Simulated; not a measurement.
# Tb2Rh10, a composed functional: a self-consistent calculation at fixed positions

Program: an electronic-structure code (development build), plane waves with its own PAW datasets. The cell is a slab in vacuum. It was generated, and needn't be a real material.

## Input

Lengths are in Å, energies in eV and positions fractional. Keys for the starting density, mixing and convergence are left out.

```yaml
crystal:
  lattice:
    - [4.296134, 0.0, 0.0]
    - [0.087461, -5.251236, 0.0]
    - [0.0, 0.0, 25.53371905]
  atoms:
    - { symbol: Tb, position: [0.013847, 0.275634, 0.429144] }
    - { symbol: Tb, position: [0.917023, 0.747058, 0.59718066] }
    - { symbol: Rh, position: [0.488298, 0.520573, 0.33289314] }
    - { symbol: Rh, position: [0.485154, 0.016142, 0.51567301] }
    - { symbol: Rh, position: [0.483343, 0.038516, 0.33947963] }
    - { symbol: Rh, position: [0.42779, 0.492141, 0.51987733] }
    - { symbol: Rh, position: [0.482257, 0.78241, 0.42950146] }
    - { symbol: Rh, position: [0.476244, 0.257301, 0.60076455] }
    - { symbol: Rh, position: [0.989379, 0.759253, 0.49371437] }
    - { symbol: Rh, position: [0.911506, 0.229539, 0.66710686] }
    - { symbol: Rh, position: [0.940489, 0.806575, 0.36554897] }
    - { symbol: Rh, position: [0.997191, 0.262534, 0.54768968] }
kpoints:
  mp_grid: { grid: [4, 4, 1], shift: [0.0, 0.0, 0.0] }
magnetization:
  spin_polarized: false
scf:
  occupations: { method: methfessel_paxton, width: 0.0525 }
hamiltonian:
  pseudopotentials: { kind: paw }
  xc: { exchange: r2scan, correlation: pbesol }
efield:
  axis: 3
  dipole_correction: true
  amplitude: 0.063
basis:
  ecutwfc: 500
```

## Result

- Free energy: -84152.7867 eV per cell, -7012.7322 eV per atom (its zero depends on the PAW datasets)
- Energy extrapolated to zero smearing: -84152.7861 eV per cell
- Valence electrons: 208
- k-points at the start of the run: 10
- Spin: not polarised

Electrons near each atom are the smooth valence density's integral over a sphere (radii in Å: Tb 1.40, Rh 1.40). The spheres may overlap, only waves up to 11 Å⁻¹ are summed, and the values aren't ionic charges.

| Atom | Electrons |
|---|---|
| Tb 1 | 16.65 |
| Tb 2 | 16.78 |
| Rh 3 | 16.05 |
| Rh 4 | 16.56 |
| Rh 5 | 16.21 |
| Rh 6 | 16.67 |
| Rh 7 | 16.30 |
| Rh 8 | 16.45 |
| Rh 9 | 16.50 |
| Rh 10 | 16.00 |
| Rh 11 | 16.27 |
| Rh 12 | 16.62 |

Long-wave Fourier components of the smooth valence density, as its integral over the cell times exp(-iG·r), in electrons:

| h k l | d, Å | Re | Im |
|---|---|---|---|
| 0 0 1 | 25.534 | -165 | -13.4 |
| 0 0 2 | 12.767 | 69.8 | 10.0 |
| 0 0 3 | 8.511 | 6.72 | 9.70 |
| 0 0 4 | 6.383 | -23.0 | -28.6 |
| 0 1 0 | 5.251 | 5.72 | -4.58 |
| 0 1 1 | 5.144 | 21.4 | -2.52 |
| 0 1 -1 | 5.144 | -29.3 | 3.64 |
| 0 0 5 | 5.107 | -4.07 | 30.1 |
| 0 1 2 | 4.856 | -31.9 | 12.8 |
| 0 1 -2 | 4.856 | 31.3 | 0.41 |
| 0 1 3 | 4.469 | 21.9 | -15.8 |
| 0 1 -3 | 4.469 | -13.0 | -0.65 |
| 1 0 0 | 4.295 | -1.09 | 6.08 |
| 0 0 6 | 4.256 | 27.7 | -14.1 |

This state isn't known to be the ground state.
